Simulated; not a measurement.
# P2ZrH2O6, a composed functional: a self-consistent calculation at fixed positions

Program: an electronic-structure code (development build), plane waves with its own PAW datasets. The cell is disordered. It was generated, and needn't be a real material.

## Input

Lengths are in Å, energies in eV and positions fractional. Keys for the starting density, mixing and convergence are left out.

```yaml
crystal:
  lattice:
    - [4.575366, -0.166299, -1.911805]
    - [-0.151754, 5.427828, 0.594593]
    - [3.522617, 0.733681, 4.554439]
  atoms:
    - { symbol: P, position: [0.481063, 0.302955, 0.563436] }
    - { symbol: P, position: [0.319032, 0.098204, 0.0509] }
    - { symbol: Zr, position: [0.770053, 0.729654, 0.069391] }
    - { symbol: H, position: [0.904041, 0.025718, 0.342857] }
    - { symbol: H, position: [0.127357, 0.488616, 0.759734] }
    - { symbol: O, position: [0.391117, 0.857856, 0.744532] }
    - { symbol: O, position: [0.113987, 0.305581, 0.362977] }
    - { symbol: O, position: [0.158384, 0.668495, 0.422614] }
    - { symbol: O, position: [0.265097, 0.51895, 0.008214] }
    - { symbol: O, position: [0.91517, 0.216626, 0.732098] }
    - { symbol: O, position: [0.749094, 0.726814, 0.572789] }
kpoints:
  mp_grid: { grid: [4, 4, 4], shift: [0.0, 0.0, 0.5] }
magnetization:
  spin_polarized: false
scf:
  occupations: { method: fermi_dirac, width: 0.0811 }
  lower_state_search: "off"
hamiltonian:
  pseudopotentials: { kind: paw }
  xc: { exchange: { rpbe: 0.61, slater: 0.39 }, correlation: pbe }
basis:
  ecutwfc: 420
```

## Result

- Free energy: -8980.9210 eV per cell, -816.4474 eV per atom (its zero depends on the PAW datasets)
- Energy extrapolated to zero smearing: -8980.8625 eV per cell
- Valence electrons: 60
- k-points at the start of the run: 32
- Spin: not polarised

Electrons near each atom are the smooth valence density's integral over a sphere (radii in Å: P 1.39, Zr 1.40, H 0.66, O 0.95). The spheres may overlap, only waves up to 11 Å⁻¹ are summed, and the values aren't ionic charges.

| Atom | Electrons |
|---|---|
| P 1 | 3.72 |
| P 2 | 3.88 |
| Zr 3 | 9.35 |
| H 4 | 0.41 |
| H 5 | 0.38 |
| O 6 | 5.26 |
| O 7 | 5.23 |
| O 8 | 5.22 |
| O 9 | 5.32 |
| O 10 | 5.26 |
| O 11 | 5.23 |

Long-wave Fourier components of the smooth valence density, as its integral over the cell times exp(-iG·r), in electrons:

| h k l | d, Å | Re | Im |
|---|---|---|---|
| 0 0 1 | 5.467 | -0.76 | 2.95 |
| 0 1 0 | 5.291 | -5.47 | 8.00 |
| 1 0 0 | 4.740 | 4.60 | -3.60 |
| 0 1 1 | 4.328 | 1.60 | 8.40 |
| 1 0 1 | 4.210 | -6.78 | -4.19 |
| 1 -1 0 | 3.845 | 3.70 | 8.76 |
| 0 1 -1 | 3.431 | -0.62 | -2.11 |
| 1 1 1 | 3.353 | 4.86 | 6.39 |
| 1 1 0 | 3.282 | -9.43 | -0.81 |
| 1 -1 1 | 3.239 | 1.53 | -5.57 |
| 1 0 -1 | 3.170 | -0.82 | 4.50 |
| 1 -1 -1 | 3.059 | 5.99 | 6.12 |
| 0 0 2 | 2.734 | 4.62 | -2.53 |
| 1 0 2 | 2.720 | 10.1 | 5.17 |

This state isn't known to be the ground state.
